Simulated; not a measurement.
# ZnSe4In2, PBE: a self-consistent calculation at fixed positions

Program: an electronic-structure code (development build), plane waves with its own PAW datasets. The cell is a crystal's, with a point defect. It was generated, and needn't be a real material.

## Input

Lengths are in Å, energies in eV and positions fractional. Keys for the starting density, mixing and convergence are left out.

```yaml
crystal:
  lattice:
    - [0.03249, 5.754188, 0.121616]
    - [5.805619, 0.03249, 0.096235]
    - [2.822836, 2.771744, -5.843938]
  atoms:
    - { symbol: Zn, position: [0.347086, 0.384876, 0.725015] }
    - { symbol: Se, position: [0.614998, 0.10512, 0.254326] }
    - { symbol: Se, position: [0.939216, 0.876406, 0.726804] }
    - { symbol: Se, position: [0.133395, 0.669641, 0.256214] }
    - { symbol: In, position: [0.748988, 0.230715, 0.507342] }
    - { symbol: Se, position: [0.984099, 0.014392, 0.993583] }
    - { symbol: In, position: [0.505102, 0.49653, 0.006712] }
kpoints:
  mp_grid: { grid: [4, 4, 3], shift: [0.5, 0.5, 0.5] }
magnetization:
  spin_polarized: false
scf:
  occupations: { method: fermi_dirac }
  lower_state_search: "off"
hamiltonian:
  pseudopotentials: { kind: paw }
  xc: pbe
basis:
  ecutwfc: 420
```

## Result

- Free energy: -36390.4201 eV per cell, -5198.6314 eV per atom (its zero depends on the PAW datasets)
- Energy extrapolated to zero smearing: -36390.3705 eV per cell
- Valence electrons: 102
- k-points at the start of the run: 24
- Spin: not polarised

Electrons near each atom are the smooth valence density's integral over a sphere (radii in Å: Zn 1.40, Se 1.40, In 1.40). The spheres may overlap, only waves up to 11 Å⁻¹ are summed, and the values aren't ionic charges.

| Atom | Electrons |
|---|---|
| Zn 1 | 11.08 |
| Se 2 | 15.10 |
| Se 3 | 15.01 |
| Se 4 | 14.94 |
| In 5 | 11.54 |
| Se 6 | 15.04 |
| In 7 | 11.47 |

Long-wave Fourier components of the smooth valence density, as the integral over the cell of the density times exp(-iG·r), in electrons:

| h k l | d, Å | Re | Im |
|---|---|---|---|
| 0 0 1 | 5.947 | 9.45 | -3.20 |
| 0 1 0 | 5.283 | 10.7 | -5.47 |
| 1 0 0 | 5.263 | 8.83 | 7.63 |
| 0 1 1 | 5.150 | 3.10 | 7.17 |
| 1 0 1 | 5.095 | 3.90 | 0.84 |
| 1 1 1 | 4.106 | 15.5 | -2.38 |
| 1 -1 0 | 4.064 | 8.40 | -1.85 |
| 1 1 0 | 3.465 | 33.9 | 43.7 |
| 1 -1 -1 | 3.365 | 25.3 | -40.6 |
| 1 -1 1 | 3.345 | 25.8 | 43.3 |
| 1 0 -1 | 3.329 | 1.01 | -13.4 |
| 0 1 -1 | 3.324 | 0.69 | 7.53 |
| 1 1 2 | 3.299 | 26.8 | -40.8 |
| 0 1 2 | 3.225 | -1.44 | -13.0 |

This state isn't known to be the ground state.
